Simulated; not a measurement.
# Li2Tb2O6, PBE: a self-consistent calculation at fixed positions

Program: an electronic-structure code (development build), plane waves with its own PAW datasets. The cell is a known structure type with other elements put in, at an estimated volume. It was generated, and needn't be a real material.

## Input

Lengths are in Å, energies in eV and positions fractional. Keys for the starting density, mixing and convergence are left out.

```yaml
crystal:
  lattice:
    - [2.78089078, 4.81663851, 0.0]
    - [-2.78089078, 4.81663851, 0.0]
    - [-2.78089078, 1.60554318, 5.10647667]
  atoms:
    - { symbol: Li, position: [0.379, 0.242, 0.137] }
    - { symbol: Li, position: [0.621, 0.758, 0.863] }
    - { symbol: Tb, position: [0.1457, 0.7086, 0.4371], spin: 6.0 }
    - { symbol: Tb, position: [0.8543, 0.2914, 0.5629], spin: -6.0 }
    - { symbol: O, position: [0.546, 0.229, 0.714] }
    - { symbol: O, position: [0.225, 0.832, 0.714] }
    - { symbol: O, position: [0.943, 0.511, 0.714] }
    - { symbol: O, position: [0.454, 0.771, 0.286] }
    - { symbol: O, position: [0.775, 0.168, 0.286] }
    - { symbol: O, position: [0.057, 0.489, 0.286] }
kpoints:
  mp_grid: { grid: [4, 5, 4], shift: [0.0, 0.5, 0.0] }
magnetization:
  spin_polarized: true
scf:
  occupations: { method: fermi_dirac }
hamiltonian:
  pseudopotentials: { kind: paw }
  xc: pbe
basis:
  ecutwfc: 420
```

## Result

- Free energy: -23706.8069 eV per cell, -2370.6807 eV per atom (its zero depends on the PAW datasets)
- Energy extrapolated to zero smearing: -23706.6650 eV per cell
- Valence electrons: 80
- k-points at the start of the run: 42
- Spin: collinear
- Total spin moment of the cell: about 1.6 μB

Electrons near each atom are the smooth valence density's integral over a sphere (radii in Å: Li 1.40, Tb 1.40, O 0.95). The spheres may overlap, only waves up to 11 Å⁻¹ are summed, and the values aren't ionic charges. The spin moments are the program's own, from other spheres that don't overlap.

| Atom | Electrons | Spin moment, μB |
|---|---|---|
| Li 1 | 2.68 | 0.00 |
| Li 2 | 2.68 | 0.00 |
| Tb 3 | 17.38 | 6.17 |
| Tb 4 | 17.37 | -6.09 |
| O 5 | 5.61 | 0.20 |
| O 6 | 5.62 | 0.21 |
| O 7 | 5.61 | 0.20 |
| O 8 | 5.61 | 0.27 |
| O 9 | 5.61 | 0.27 |
| O 10 | 5.61 | 0.27 |

Long-wave Fourier components of the smooth valence density, as its integral over the cell times exp(-iG·r), in electrons:

| h k l | d, Å | Re | Im |
|---|---|---|---|
| 0 0 1 | 5.106 | -32.7 | 0.00 |
| 0 1 1 | 4.595 | 16.1 | 0.00 |
| 1 0 0 | 4.595 | 16.1 | 0.00 |
| 1 1 0 | 4.595 | 16.1 | 0.00 |
| 0 1 0 | 4.077 | -10.8 | 0.01 |
| 1 0 -1 | 4.077 | -10.8 | 0.01 |
| 1 1 1 | 4.077 | -10.8 | -0.01 |
| 0 1 2 | 2.998 | -20.7 | 0.02 |
| 1 0 1 | 2.998 | -20.7 | 0.02 |
| 1 1 -1 | 2.998 | -20.7 | -0.02 |
| 1 2 1 | 2.781 | 12.8 | 0.01 |
| 1 -1 -1 | 2.781 | 12.8 | 0.01 |
| 2 1 0 | 2.781 | 12.8 | -0.01 |
| 0 1 -1 | 2.585 | 0.25 | -0.02 |

This state isn't known to be the ground state. An open f shell has many self-consistent states, and a run often ends in a higher one.
